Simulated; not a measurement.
# Zn2Mn4O8, PBE +U: a self-consistent calculation at fixed positions

Program: an electronic-structure code (development build), plane waves with its own PAW datasets. The cell is a known structure type with other elements put in, at an estimated volume. It was generated, and needn't be a real material.

## Input

Lengths are in Å, energies in eV and positions fractional. Keys for the starting density, mixing and convergence are left out.

```yaml
crystal:
  lattice:
    - [0.0, 4.05147591, 4.05147591]
    - [4.05147591, 0.0, 4.05147591]
    - [4.05147591, 4.05147591, 0.0]
  atoms:
    - { symbol: Zn, position: [0.125, 0.125, 0.125] }
    - { symbol: Zn, position: [0.875, 0.875, 0.875] }
    - { symbol: Mn, position: [0.5, 0.5, 0.5], spin: 4.5 }
    - { symbol: Mn, position: [0.0, 0.5, 0.5], spin: 4.5 }
    - { symbol: Mn, position: [0.5, 0.5, 0.0], spin: 4.5 }
    - { symbol: Mn, position: [0.5, 0.0, 0.5], spin: -4.5 }
    - { symbol: O, position: [0.2654, 0.2654, 0.2654] }
    - { symbol: O, position: [0.2962, 0.7346, 0.7346] }
    - { symbol: O, position: [0.2654, 0.2654, 0.7038] }
    - { symbol: O, position: [0.7346, 0.2962, 0.7346] }
    - { symbol: O, position: [0.7038, 0.2654, 0.2654] }
    - { symbol: O, position: [0.7346, 0.7346, 0.7346] }
    - { symbol: O, position: [0.2654, 0.7038, 0.2654] }
    - { symbol: O, position: [0.7346, 0.7346, 0.2962] }
kpoints:
  mp_grid: { grid: [4, 4, 4], shift: [0.0, 0.0, 0.0] }
magnetization:
  spin_polarized: true
scf:
  occupations: { method: fermi_dirac }
hamiltonian:
  pseudopotentials: { kind: paw }
  xc: pbe
  hubbard:
    projectors: all-electron-ortho-atomic
    sites: [{ species: Mn, l: d, u_eff: 3.9 }]
basis:
  ecutwfc: 420
```

## Result

- Free energy: -26764.6800 eV per cell, -1911.7629 eV per atom (its zero depends on the PAW datasets)
- Energy extrapolated to zero smearing: -26764.6800 eV per cell
- Valence electrons: 132
- k-points at the start of the run: 36 (the crystal's symmetry wasn't imposed)
- Spin: collinear
- Total spin moment of the cell: about 4.0 μB

Electrons near each atom are the smooth valence density's integral over a sphere (radii in Å: Zn 1.40, Mn 1.40, O 0.95). The spheres may overlap, only waves up to 11 Å⁻¹ are summed, and the values aren't ionic charges. The spin moments are the program's own, from other spheres that don't overlap.

| Atom | Electrons | Spin moment, μB |
|---|---|---|
| Zn 1 | 11.82 | 0.00 |
| Zn 2 | 11.82 | 0.00 |
| Mn 3 | 15.94 | 1.70 |
| Mn 4 | 15.94 | 1.70 |
| Mn 5 | 15.94 | 1.69 |
| Mn 6 | 15.93 | -1.66 |
| O 7 | 5.83 | -0.01 |
| O 8 | 5.83 | -0.01 |
| O 9 | 5.83 | -0.01 |
| O 10 | 5.83 | -0.01 |
| O 11 | 5.83 | -0.01 |
| O 12 | 5.83 | -0.01 |
| O 13 | 5.83 | -0.01 |
| O 14 | 5.83 | -0.01 |

Long-wave Fourier components of the smooth valence density, as the integral over the cell of the density times exp(-iG·r), in electrons:

| h k l | d, Å | Re | Im |
|---|---|---|---|
| 0 0 1 | 4.678 | -17.0 | 0.00 |
| 0 1 0 | 4.678 | -17.0 | 0.00 |
| 1 0 0 | 4.678 | -17.0 | 0.00 |
| 1 1 1 | 4.678 | 17.0 | 0.00 |
| 1 0 1 | 4.051 | -0.05 | 0.00 |
| 1 1 0 | 4.051 | 0.03 | 0.00 |
| 0 1 -1 | 2.865 | 17.7 | 0.00 |
| 1 0 -1 | 2.865 | 17.8 | 0.00 |
| 1 1 2 | 2.865 | -17.8 | 0.00 |
| 1 2 1 | 2.865 | -17.8 | 0.00 |
| 1 -1 0 | 2.865 | 17.8 | 0.00 |
| 2 1 1 | 2.865 | -17.7 | 0.00 |
| 0 1 2 | 2.443 | -27.0 | 0.00 |
| 0 2 1 | 2.443 | -26.8 | 0.00 |

This state isn't known to be the ground state.
